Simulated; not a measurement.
# Ta2B2, a composed functional: a self-consistent calculation at fixed positions

Program: an electronic-structure code (development build), plane waves with its own PAW datasets. The cell is disordered. It was generated, and needn't be a real material.

## Input

Lengths are in Å, energies in eV and positions fractional. Keys for the starting density, mixing and convergence are left out.

```yaml
crystal:
  lattice:
    - [3.516648, -0.005812, -0.568641]
    - [-0.118238, 4.246882, 0.13299]
    - [-0.283182, -0.03286, 3.401901]
  atoms:
    - { symbol: Ta, position: [0.137878, 0.364573, 0.851348] }
    - { symbol: Ta, position: [0.741295, 0.704184, 0.277888] }
    - { symbol: B, position: [0.359294, 0.074842, 0.372906] }
    - { symbol: B, position: [0.623903, 0.074334, 0.84612] }
kpoints:
  mp_grid: { grid: [5, 4, 5], shift: [0.0, 0.0, 0.5] }
magnetization:
  spin_polarized: false
scf:
  occupations: { method: fermi_dirac, width: 0.0156 }
  lower_state_search: "off"
hamiltonian:
  pseudopotentials: { kind: paw }
  xc: { exchange: r2scan, correlation: pbe }
basis:
  ecutwfc: 500
```

## Result

- Free energy: -20194.4126 eV per cell, -5048.6031 eV per atom (its zero depends on the PAW datasets)
- Energy extrapolated to zero smearing: -20194.4113 eV per cell
- Valence electrons: 32
- k-points at the start of the run: 51
- Spin: not polarised

Electrons near each atom are the smooth valence density's integral over a sphere (radii in Å: Ta 1.40, B 1.15). The spheres may overlap, only waves up to 11 Å⁻¹ are summed, and the values aren't ionic charges.

| Atom | Electrons |
|---|---|
| Ta 1 | 11.79 |
| Ta 2 | 11.59 |
| B 3 | 3.21 |
| B 4 | 3.38 |

Long-wave Fourier components of the smooth valence density, as the integral over the cell of the density times exp(-iG·r), in electrons:

| h k l | d, Å | Re | Im |
|---|---|---|---|
| 0 1 0 | 4.248 | -4.83 | -0.01 |
| 1 0 0 | 3.456 | 2.22 | 1.68 |
| 0 0 1 | 3.313 | 3.01 | -1.15 |
| 1 0 -1 | 2.744 | -5.61 | -5.77 |
| 1 -1 0 | 2.720 | 5.14 | 3.69 |
| 1 1 0 | 2.643 | -12.4 | -1.13 |
| 0 1 1 | 2.633 | 6.67 | -4.63 |
| 0 1 -1 | 2.592 | -10.5 | -2.05 |
| 1 -1 -1 | 2.344 | 4.83 | 8.15 |
| 1 1 -1 | 2.267 | 0.89 | 0.11 |
| 1 0 1 | 2.147 | 7.03 | 0.38 |
| 0 2 0 | 2.124 | -3.02 | 0.75 |
| 1 -1 1 | 1.923 | -3.78 | -0.58 |
| 1 1 1 | 1.911 | -2.51 | 1.11 |

This state isn't known to be the ground state.
